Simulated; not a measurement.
# O6Rh2Ca2, PBE: a self-consistent calculation at fixed positions

Program: an electronic-structure code (development build), plane waves with its own PAW datasets. The cell is a known structure type with other elements put in, then strained and with its atoms displaced. It was generated, and needn't be a real material.

## Input

Lengths are in Å, energies in eV and positions fractional. Keys for the starting density, mixing and convergence are left out.

```yaml
crystal:
  lattice:
    - [3.180663, -0.072311, -0.010483]
    - [1.703626, -5.243398, -0.105324]
    - [0.024309, -0.148129, -7.078973]
  atoms:
    - { symbol: O, position: [0.656202, 0.778926, 0.932038] }
    - { symbol: O, position: [0.348457, 0.284118, 0.450895] }
    - { symbol: O, position: [0.392322, 0.257332, 0.062862] }
    - { symbol: O, position: [0.631234, 0.756117, 0.552453] }
    - { symbol: O, position: [0.933199, 0.147799, 0.75069] }
    - { symbol: O, position: [0.116345, 0.870627, 0.244274] }
    - { symbol: Rh, position: [0.99316, 0.995691, 0.01016] }
    - { symbol: Rh, position: [0.011228, 0.015154, 0.511392] }
    - { symbol: Ca, position: [0.204231, 0.496388, 0.748178] }
    - { symbol: Ca, position: [0.709639, 0.497319, 0.246199] }
kpoints:
  mp_grid: { grid: [6, 4, 3], shift: [0.5, 0.0, 0.0] }
magnetization:
  spin_polarized: false
scf:
  occupations: { method: fermi_dirac }
  lower_state_search: "off"
hamiltonian:
  pseudopotentials: { kind: paw }
  xc: pbe
basis:
  ecutwfc: 420
```

## Result

- Free energy: -19844.9799 eV per cell, -1984.4980 eV per atom (its zero depends on the PAW datasets)
- Energy extrapolated to zero smearing: -19844.8805 eV per cell
- Valence electrons: 90
- k-points at the start of the run: 36
- Spin: not polarised

Electrons near each atom are the smooth valence density's integral over a sphere (radii in Å: O 0.95, Rh 1.40, Ca 1.40). The spheres may overlap, only waves up to 11 Å⁻¹ are summed, and the values aren't ionic charges.

| Atom | Electrons |
|---|---|
| O 1 | 5.64 |
| O 2 | 5.61 |
| O 3 | 5.63 |
| O 4 | 5.60 |
| O 5 | 5.74 |
| O 6 | 5.77 |
| Rh 7 | 17.03 |
| Rh 8 | 16.58 |
| Ca 9 | 8.60 |
| Ca 10 | 8.60 |

Long-wave Fourier components of the smooth valence density, as its integral over the cell times exp(-iG·r), in electrons:

| h k l | d, Å | Re | Im |
|---|---|---|---|
| 0 0 1 | 7.075 | -0.08 | 0.41 |
| 0 1 0 | 5.200 | 19.4 | -1.71 |
| 0 1 1 | 4.272 | 2.30 | 2.03 |
| 0 1 -1 | 4.112 | 0.92 | 0.92 |
| 0 0 2 | 3.537 | 15.4 | -3.89 |
| 1 1 0 | 3.078 | 16.1 | -0.59 |
| 1 0 0 | 3.003 | 16.9 | -0.87 |
| 0 1 2 | 2.981 | 24.8 | -2.91 |
| 0 1 -2 | 2.872 | 26.0 | 2.01 |
| 1 1 1 | 2.840 | -3.53 | -0.96 |
| 1 1 -1 | 2.805 | 3.97 | 7.80 |
| 1 0 -1 | 2.770 | -1.20 | -1.48 |
| 1 0 1 | 2.758 | 1.09 | 6.04 |
| 0 2 0 | 2.600 | 11.2 | 3.12 |

This state isn't known to be the ground state.
